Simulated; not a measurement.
# La4Pb2Zn10, a composed functional: a self-consistent calculation at fixed positions

Program: an electronic-structure code (development build), plane waves with its own PAW datasets. The cell is a slab in vacuum. It was generated, and needn't be a real material.

## Input

Lengths are in Å, energies in eV and positions fractional. Keys for the starting density, mixing and convergence are left out.

```yaml
crystal:
  lattice:
    - [8.723477, 0.0, 0.0]
    - [1.027344, -4.389255, 0.0]
    - [0.0, 0.0, 24.67706889]
  atoms:
    - { symbol: La, position: [0.403551, 0.787141, 0.52708216] }
    - { symbol: La, position: [0.597755, 0.200424, 0.34573545] }
    - { symbol: La, position: [0.084794, 0.958324, 0.62653177] }
    - { symbol: La, position: [0.03647, 0.063772, 0.44982039] }
    - { symbol: Pb, position: [0.14562, 0.410372, 0.52260526] }
    - { symbol: Pb, position: [0.910872, 0.504123, 0.34458106] }
    - { symbol: Zn, position: [0.647562, 0.10961, 0.57767565] }
    - { symbol: Zn, position: [0.401601, 0.697512, 0.38265879] }
    - { symbol: Zn, position: [0.395828, 0.774276, 0.65555066] }
    - { symbol: Zn, position: [0.637255, 0.173518, 0.47523639] }
    - { symbol: Zn, position: [0.358814, 0.282391, 0.60930681] }
    - { symbol: Zn, position: [0.692618, 0.598371, 0.43616805] }
    - { symbol: Zn, position: [0.720948, 0.58358, 0.63258494] }
    - { symbol: Zn, position: [0.307479, 0.294682, 0.42533714] }
    - { symbol: Zn, position: [0.821493, 0.49518, 0.52346682] }
    - { symbol: Zn, position: [0.216572, 0.352639, 0.34444934] }
kpoints:
  mp_grid: { grid: [2, 4, 1], shift: [0.5, 0.5, 0.0] }
magnetization:
  spin_polarized: false
scf:
  occupations: { method: fermi_dirac, width: 0.0626 }
  lower_state_search: "off"
hamiltonian:
  pseudopotentials: { kind: paw }
  xc: { exchange: { rpbe: 0.51, pbe: 0.49 }, correlation: pbesol }
efield:
  axis: 3
  dipole_correction: true
basis:
  ecutwfc: 420
```

## Result

- Free energy: -82195.6826 eV per cell, -5137.2302 eV per atom (its zero depends on the PAW datasets)
- Energy extrapolated to zero smearing: -82195.5954 eV per cell
- Valence electrons: 192
- k-points at the start of the run: 4
- Spin: not polarised

Electrons near each atom are the smooth valence density's integral over a sphere (radii in Å: La 1.40, Pb 1.40, Zn 1.40). The spheres may overlap, only waves up to 11 Å⁻¹ are summed, and the values aren't ionic charges.

| Atom | Electrons |
|---|---|
| La 1 | 8.32 |
| La 2 | 8.26 |
| La 3 | 8.20 |
| La 4 | 8.35 |
| Pb 5 | 12.42 |
| Pb 6 | 12.11 |
| Zn 7 | 11.22 |
| Zn 8 | 11.37 |
| Zn 9 | 11.23 |
| Zn 10 | 11.38 |
| Zn 11 | 11.41 |
| Zn 12 | 11.41 |
| Zn 13 | 10.99 |
| Zn 14 | 11.61 |
| Zn 15 | 11.25 |
| Zn 16 | 11.39 |

Long-wave Fourier components of the smooth valence density, as its integral over the cell times exp(-iG·r), in electrons:

| h k l | d, Å | Re | Im |
|---|---|---|---|
| 0 0 1 | 24.677 | -151 | -8.42 |
| 0 0 2 | 12.338 | 59.5 | 7.54 |
| 1 0 0 | 8.494 | -22.0 | -4.62 |
| 0 0 3 | 8.226 | 18.9 | 0.73 |
| 1 0 1 | 8.031 | 16.5 | -6.36 |
| 1 0 -1 | 8.031 | 17.7 | 8.45 |
| 1 0 2 | 6.996 | -2.17 | 14.0 |
| 1 0 -2 | 6.996 | -7.47 | 0.14 |
| 0 0 4 | 6.169 | -41.0 | -5.83 |
| 1 0 3 | 5.909 | -13.0 | -12.3 |
| 1 0 -3 | 5.909 | -4.22 | -15.1 |
| 1 0 4 | 4.992 | 19.7 | 4.27 |
| 1 0 -4 | 4.992 | 14.7 | 24.0 |
| 0 0 5 | 4.935 | 14.3 | 1.14 |

This state isn't known to be the ground state.
